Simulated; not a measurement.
# F2O2KHo, PBEsol +U: a self-consistent calculation at fixed positions

Program: an electronic-structure code (development build), plane waves with its own PAW datasets. The cell is a known structure type with other elements put in, at an estimated volume. It was generated, and needn't be a real material.

## Input

Lengths are in Å, energies in eV and positions fractional. Keys for the starting density, mixing and convergence are left out.

```yaml
crystal:
  lattice:
    - [1.314861, -4.016873, 0.0]
    - [0.0, 2.223634, -3.594383]
    - [5.478319, 4.016873, 0.0]
  atoms:
    - { symbol: F, position: [0.356, 0.644, 0.068] }
    - { symbol: F, position: [0.644, 0.356, 0.932] }
    - { symbol: O, position: [0.102, 0.898, 0.306] }
    - { symbol: O, position: [0.898, 0.102, 0.694] }
    - { symbol: K, position: [0.5, 0.5, 0.5] }
    - { symbol: Ho, position: [0.0, 0.0, 0.0] }
kpoints:
  mp_grid: { grid: [5, 5, 3], shift: [0.5, 0.5, 0.5] }
magnetization:
  spin_polarized: true
scf:
  occupations: { method: fermi_dirac }
hamiltonian:
  pseudopotentials: { kind: paw }
  xc: pbesol
  hubbard:
    projectors: all-electron-ortho-atomic
    sites: [{ species: Ho, l: f, u_eff: 5.58 }]
    double_counting: amf
basis:
  ecutwfc: 420
```

## Result

- Free energy: -15454.1059 eV per cell, -2575.6843 eV per atom (its zero depends on the PAW datasets)
- Energy extrapolated to zero smearing: -15454.0469 eV per cell
- Valence electrons: 56
- k-points at the start of the run: 38 (the crystal's symmetry wasn't imposed)
- Spin: collinear
- Total spin moment of the cell: about -2.0 μB

Electrons near each atom are the smooth valence density's integral over a sphere (radii in Å: F 0.96, O 0.95, K 1.40, Ho 1.40). The spheres may overlap, only waves up to 11 Å⁻¹ are summed, and the values aren't ionic charges. The spin moments are the program's own, from other spheres that don't overlap.

| Atom | Electrons | Spin moment, μB |
|---|---|---|
| F 1 | 6.68 | -0.03 |
| F 2 | 6.68 | -0.03 |
| O 3 | 5.49 | -0.73 |
| O 4 | 5.49 | -0.73 |
| K 5 | 7.87 | -0.01 |
| Ho 6 | 19.21 | -0.24 |

Eigenvalues of the Hubbard occupation matrices (spin up; spin down):

- Ho 6 4f: 0.01 0.01 0.94 0.96 0.98 1.00 1.00; 0.01 0.08 1.00 1.00 1.00 1.00 1.00

Long-wave Fourier components of the smooth valence density, as its integral over the cell times exp(-iG·r), in electrons:

| h k l | d, Å | Re | Im |
|---|---|---|---|
| 0 0 1 | 6.340 | 19.1 | 0.00 |
| 0 1 0 | 3.594 | 9.53 | 0.00 |
| 1 0 0 | 3.594 | 9.55 | 0.00 |
| 1 -1 -1 | 3.594 | 9.53 | 0.00 |
| 0 1 1 | 3.416 | 20.2 | 0.00 |
| 1 -1 0 | 3.416 | 20.2 | 0.00 |
| 1 0 -1 | 3.416 | 20.2 | 0.00 |
| 0 0 2 | 3.170 | 19.5 | 0.00 |
| 1 0 1 | 2.901 | 1.13 | 0.00 |
| 0 1 -1 | 2.901 | 1.15 | 0.00 |
| 1 -1 -2 | 2.901 | 1.15 | 0.00 |
| 0 1 2 | 2.638 | 1.63 | 0.00 |
| 1 -1 1 | 2.638 | 1.63 | 0.00 |
| 1 0 -2 | 2.638 | 1.60 | 0.00 |

This state isn't known to be the ground state. An open f shell has many self-consistent states, and a run often ends in a higher one.
